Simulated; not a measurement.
# COH4, PBE: a self-consistent calculation at fixed positions

Program: an electronic-structure code (development build), plane waves with its own PAW datasets. The system is an isolated atom, molecule or cluster in a periodic box.

## Input

Lengths are in Å, energies in eV and positions fractional. Keys for the starting density, mixing and convergence are left out.

```yaml
crystal:
  lattice:
    - [11.787941, 0.0, 0.0]
    - [0.0, 12.192261, 0.0]
    - [0.0, 0.0, 12.870531]
  atoms:
    - { symbol: C, position: [0.523877343, 0.499823509, 0.525662572] }
    - { symbol: O, position: [0.566560529, 0.427849207, 0.451157414] }
    - { symbol: H, position: [0.563924393, 0.487051117, 0.603018773] }
    - { symbol: H, position: [0.433439471, 0.49010284, 0.534863715] }
    - { symbol: H, position: [0.541764053, 0.580934231, 0.502724454] }
    - { symbol: H, position: [0.507698186, 0.419065769, 0.396981227] }
kpoints:
  mp_grid: { grid: [1, 1, 1], shift: [0.0, 0.0, 0.0] }
magnetization:
  spin_polarized: false
scf:
  occupations: { method: fixed }
  lower_state_search: "off"
hamiltonian:
  pseudopotentials: { kind: paw }
  xc: pbe
basis:
  ecutwfc: 420
```

## Result

- Free energy: -881.7705 eV per cell, -146.9618 eV per atom (its zero depends on the PAW datasets)
- Valence electrons: 14
- k-points at the start of the run: 1
- Spin: not polarised

Electrons near each atom are the smooth valence density's integral over a sphere (radii in Å: C 1.06, O 0.95, H 0.66). The spheres may overlap, only waves up to 11 Å⁻¹ are summed, and the values aren't ionic charges.

| Atom | Electrons |
|---|---|
| C 1 | 4.86 |
| O 2 | 5.97 |
| H 3 | 0.86 |
| H 4 | 0.90 |
| H 5 | 0.94 |
| H 6 | 1.00 |

Long-wave Fourier components of the smooth valence density, as its integral over the cell times exp(-iG·r), in electrons:

| h k l | d, Å | Re | Im |
|---|---|---|---|
| 0 0 1 | 12.870 | -13.0 | -0.92 |
| 0 1 0 | 12.192 | -12.8 | -2.77 |
| 1 0 0 | 11.788 | -12.8 | 3.39 |
| 0 1 1 | 8.851 | 10.9 | 3.18 |
| 0 1 -1 | 8.851 | 12.8 | 1.84 |
| 1 0 1 | 8.693 | 12.5 | -2.32 |
| 1 0 -1 | 8.693 | 11.3 | -3.91 |
| 1 1 0 | 8.475 | 12.7 | -0.54 |
| 1 -1 0 | 8.475 | 10.7 | -5.48 |
| 1 1 1 | 7.078 | -11.4 | -0.38 |
| 1 1 -1 | 7.078 | -12.2 | 1.44 |
| 1 -1 1 | 7.078 | -11.3 | 4.76 |
| 1 -1 -1 | 7.078 | -8.55 | 5.23 |
| 0 0 2 | 6.435 | 10.3 | 1.68 |

This state isn't known to be the ground state.
